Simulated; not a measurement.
# Tm2Si2O7, PBE: a self-consistent calculation at fixed positions

Program: an electronic-structure code (development build), plane waves with its own PAW datasets. The cell is strained, with displaced atoms. It was generated, and needn't be a real material.

## Input

Lengths are in Å, energies in eV and positions fractional. Keys for the starting density, mixing and convergence are left out.

```yaml
crystal:
  lattice:
    - [3.432066, 4.480667, -0.000512]
    - [3.432276, -4.480827, 0.000257]
    - [0.964571, 0.000374, -4.623479]
  atoms:
    - { symbol: Tm, position: [0.674034, 0.311483, 0.514397] }
    - { symbol: Tm, position: [0.284732, 0.692361, 0.485232] }
    - { symbol: Si, position: [0.19581, 0.180508, 0.112328] }
    - { symbol: Si, position: [0.761337, 0.764661, 0.929685] }
    - { symbol: O, position: [0.378869, 0.387905, 0.802075] }
    - { symbol: O, position: [0.633374, 0.627849, 0.197716] }
    - { symbol: O, position: [0.038908, 0.980574, 0.991749] }
    - { symbol: O, position: [0.381547, 0.094659, 0.291377] }
    - { symbol: O, position: [0.92639, 0.625046, 0.700173] }
    - { symbol: O, position: [0.613728, 0.913318, 0.745695] }
    - { symbol: O, position: [0.088985, 0.377231, 0.275653] }
kpoints:
  mp_grid: { grid: [4, 4, 4], shift: [0.5, 0.5, 0.0] }
magnetization:
  spin_polarized: false
scf:
  occupations: { method: fermi_dirac }
  lower_state_search: "off"
hamiltonian:
  pseudopotentials: { kind: paw }
  xc: pbe
basis:
  ecutwfc: 420
```

## Result

- Free energy: -31078.5730 eV per cell, -2825.3248 eV per atom (its zero depends on the PAW datasets)
- Energy extrapolated to zero smearing: -31078.0857 eV per cell
- Valence electrons: 96
- k-points at the start of the run: 32
- Spin: not polarised

Electrons near each atom are the smooth valence density's integral over a sphere (radii in Å: Tm 1.40, Si 1.40, O 0.95). The spheres may overlap, only waves up to 11 Å⁻¹ are summed, and the values aren't ionic charges.

| Atom | Electrons |
|---|---|
| Tm 1 | 20.92 |
| Tm 2 | 20.95 |
| Si 3 | 7.93 |
| Si 4 | 7.69 |
| O 5 | 5.75 |
| O 6 | 6.04 |
| O 7 | 6.01 |
| O 8 | 5.92 |
| O 9 | 5.82 |
| O 10 | 5.85 |
| O 11 | 5.83 |

Long-wave Fourier components of the smooth valence density, as its integral over the cell times exp(-iG·r), in electrons:

| h k l | d, Å | Re | Im |
|---|---|---|---|
| 0 1 0 | 5.376 | -14.4 | 1.29 |
| 1 0 0 | 5.376 | -13.4 | -3.29 |
| 0 0 1 | 4.623 | -29.4 | -0.22 |
| 1 -1 0 | 4.481 | -13.8 | -5.90 |
| 1 0 1 | 3.829 | 4.76 | 0.38 |
| 0 1 1 | 3.828 | 12.2 | 1.10 |
| 1 1 0 | 3.360 | 16.8 | 3.15 |
| 0 1 -1 | 3.253 | 19.1 | 0.83 |
| 1 0 -1 | 3.252 | 21.1 | 1.77 |
| 1 -1 1 | 3.218 | 35.7 | 2.94 |
| 1 -1 -1 | 3.217 | 33.0 | 3.93 |
| 1 1 1 | 3.028 | -37.4 | -3.63 |
| 1 -2 0 | 2.730 | 22.3 | 1.79 |
| 2 -1 0 | 2.729 | 21.2 | 4.36 |

This state isn't known to be the ground state.
